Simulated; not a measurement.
# KNb3O6, r2SCAN: a self-consistent calculation at fixed positions

Program: an electronic-structure code (development build), plane waves with its own PAW datasets. The cell is a known structure type with other elements put in, at an estimated volume. It was generated, and needn't be a real material.

## Input

Lengths are in Å, energies in eV and positions fractional. Keys for the starting density, mixing and convergence are left out.

```yaml
crystal:
  lattice:
    - [5.708428, 3.295763, 1.163295]
    - [-5.708428, 3.295763, 1.163295]
    - [0.0, -6.591526, 1.163295]
  atoms:
    - { symbol: K, position: [0.7871, 0.7871, 0.7871] }
    - { symbol: Nb, position: [0.2862, 0.2863, 0.7965] }
    - { symbol: Nb, position: [0.7965, 0.2862, 0.2863] }
    - { symbol: Nb, position: [0.2863, 0.7965, 0.2862] }
    - { symbol: O, position: [0.0235, 0.7626, 0.5386] }
    - { symbol: O, position: [0.5386, 0.0235, 0.7626] }
    - { symbol: O, position: [0.7626, 0.5386, 0.0235] }
    - { symbol: O, position: [0.5386, 0.7626, 0.0235] }
    - { symbol: O, position: [0.7626, 0.0235, 0.5386] }
    - { symbol: O, position: [0.0235, 0.5386, 0.7626] }
kpoints:
  mp_grid: { grid: [6, 6, 6], shift: [0.0, 0.0, 0.0] }
magnetization:
  spin_polarized: false
scf:
  occupations: { method: fermi_dirac }
  lower_state_search: "off"
hamiltonian:
  pseudopotentials: { kind: paw }
  xc: r2scan
basis:
  ecutwfc: 500
```

## Result

- Free energy: -18643.4659 eV per cell, -1864.3466 eV per atom (its zero depends on the PAW datasets)
- Energy extrapolated to zero smearing: -18643.3604 eV per cell
- Valence electrons: 84
- k-points at the start of the run: 40
- Spin: not polarised

Electrons near each atom are the smooth valence density's integral over a sphere (radii in Å: K 1.40, Nb 1.40, O 0.95). The spheres may overlap, only waves up to 11 Å⁻¹ are summed, and the values aren't ionic charges.

| Atom | Electrons |
|---|---|
| K 1 | 7.94 |
| Nb 2 | 11.61 |
| Nb 3 | 11.61 |
| Nb 4 | 11.61 |
| O 5 | 5.76 |
| O 6 | 5.76 |
| O 7 | 5.76 |
| O 8 | 5.76 |
| O 9 | 5.76 |
| O 10 | 5.76 |

Long-wave Fourier components of the smooth valence density, as its integral over the cell times exp(-iG·r), in electrons:

| h k l | d, Å | Re | Im |
|---|---|---|---|
| 0 1 -1 | 5.708 | -13.1 | 0.01 |
| 1 0 -1 | 5.708 | -13.1 | -0.01 |
| 1 -1 0 | 5.708 | -13.1 | 0.01 |
| 1 -2 1 | 3.296 | 4.54 | -0.73 |
| 1 1 -2 | 3.296 | 4.54 | -0.73 |
| 2 -1 -1 | 3.296 | 4.54 | 0.73 |
| 1 0 0 | 3.291 | 0.98 | 8.56 |
| 0 0 1 | 3.291 | 0.98 | 8.56 |
| 0 1 0 | 3.291 | 0.98 | 8.56 |
| 0 2 -2 | 2.854 | 15.2 | 0.00 |
| 2 0 -2 | 2.854 | 15.2 | 0.00 |
| 2 -2 0 | 2.854 | 15.2 | 0.00 |
| 1 1 -1 | 2.851 | 7.16 | 14.1 |
| 1 -1 1 | 2.851 | 7.16 | 14.1 |

This state isn't known to be the ground state.
